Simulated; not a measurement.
# Cl2Si6P4, a composed functional: a self-consistent calculation at fixed positions

Program: an electronic-structure code (development build), plane waves with its own PAW datasets. The cell is a known structure type with other elements put in, then strained and with its atoms displaced. It was generated, and needn't be a real material.

## Input

Lengths are in Å, energies in eV and positions fractional. Keys for the starting density, mixing and convergence are left out.

```yaml
crystal:
  lattice:
    - [3.865874, -0.008241, 0.016503]
    - [-1.940074, 3.376185, -0.020064]
    - [0.065276, -0.053956, 15.417092]
  atoms:
    - { symbol: Cl, position: [0.984893, 0.009061, 0.502333] }
    - { symbol: Cl, position: [0.037416, 0.032796, 0.007199] }
    - { symbol: Si, position: [0.631597, 0.842425, 0.249707] }
    - { symbol: Si, position: [0.797004, 0.637627, 0.751098] }
    - { symbol: Si, position: [0.140817, 0.828369, 0.248721] }
    - { symbol: Si, position: [0.316255, 0.191471, 0.748873] }
    - { symbol: Si, position: [0.141944, 0.276155, 0.251132] }
    - { symbol: Si, position: [0.815496, 0.128362, 0.750066] }
    - { symbol: P, position: [0.659236, 0.352368, 0.370501] }
    - { symbol: P, position: [0.393397, 0.72224, 0.863281] }
    - { symbol: P, position: [0.722335, 0.378356, 0.142417] }
    - { symbol: P, position: [0.3649, 0.671575, 0.634524] }
kpoints:
  mp_grid: { grid: [5, 5, 2], shift: [0.5, 0.5, 0.0] }
magnetization:
  spin_polarized: false
scf:
  occupations: { method: methfessel_paxton, width: 0.0904 }
  lower_state_search: "off"
hamiltonian:
  pseudopotentials: { kind: paw }
  xc:
    exchange: { pbe: { weight: 1.0, kappa: 0.606, mu: 0.2751 } }
    correlation: lda
basis:
  ecutwfc: 420
```

## Result

- Free energy: -9232.1934 eV per cell, -769.3495 eV per atom (its zero depends on the PAW datasets)
- Energy extrapolated to zero smearing: -9232.1922 eV per cell
- Valence electrons: 58
- k-points at the start of the run: 26
- Spin: not polarised

Electrons near each atom are the smooth valence density's integral over a sphere (radii in Å: Cl 1.28, Si 1.40, P 1.39). The spheres may overlap, only waves up to 11 Å⁻¹ are summed, and the values aren't ionic charges.

| Atom | Electrons |
|---|---|
| Cl 1 | 6.14 |
| Cl 2 | 6.13 |
| Si 3 | 5.27 |
| Si 4 | 5.31 |
| Si 5 | 5.41 |
| Si 6 | 5.30 |
| Si 7 | 5.30 |
| Si 8 | 5.35 |
| P 9 | 4.20 |
| P 10 | 4.36 |
| P 11 | 4.44 |
| P 12 | 4.32 |

Long-wave Fourier components of the smooth valence density, as its integral over the cell times exp(-iG·r), in electrons:

| h k l | d, Å | Re | Im |
|---|---|---|---|
| 0 0 1 | 15.416 | -0.32 | -0.22 |
| 0 0 2 | 7.708 | -9.32 | -0.70 |
| 0 0 3 | 5.139 | -0.55 | -0.45 |
| 0 0 4 | 3.854 | 11.3 | -0.45 |
| 0 1 0 | 3.372 | 5.81 | -0.54 |
| 1 -1 0 | 3.360 | 6.57 | 0.88 |
| 1 0 0 | 3.348 | 4.68 | 0.65 |
| 0 1 -1 | 3.299 | 3.24 | -0.39 |
| 1 -1 1 | 3.290 | -4.06 | -0.04 |
| 0 1 1 | 3.289 | -2.76 | -0.01 |
| 1 -1 -1 | 3.276 | 3.34 | -1.12 |
| 1 0 1 | 3.274 | 2.70 | -2.76 |
| 1 0 -1 | 3.269 | -2.11 | 0.77 |
| 0 1 -2 | 3.097 | 6.17 | -1.14 |

This state isn't known to be the ground state.
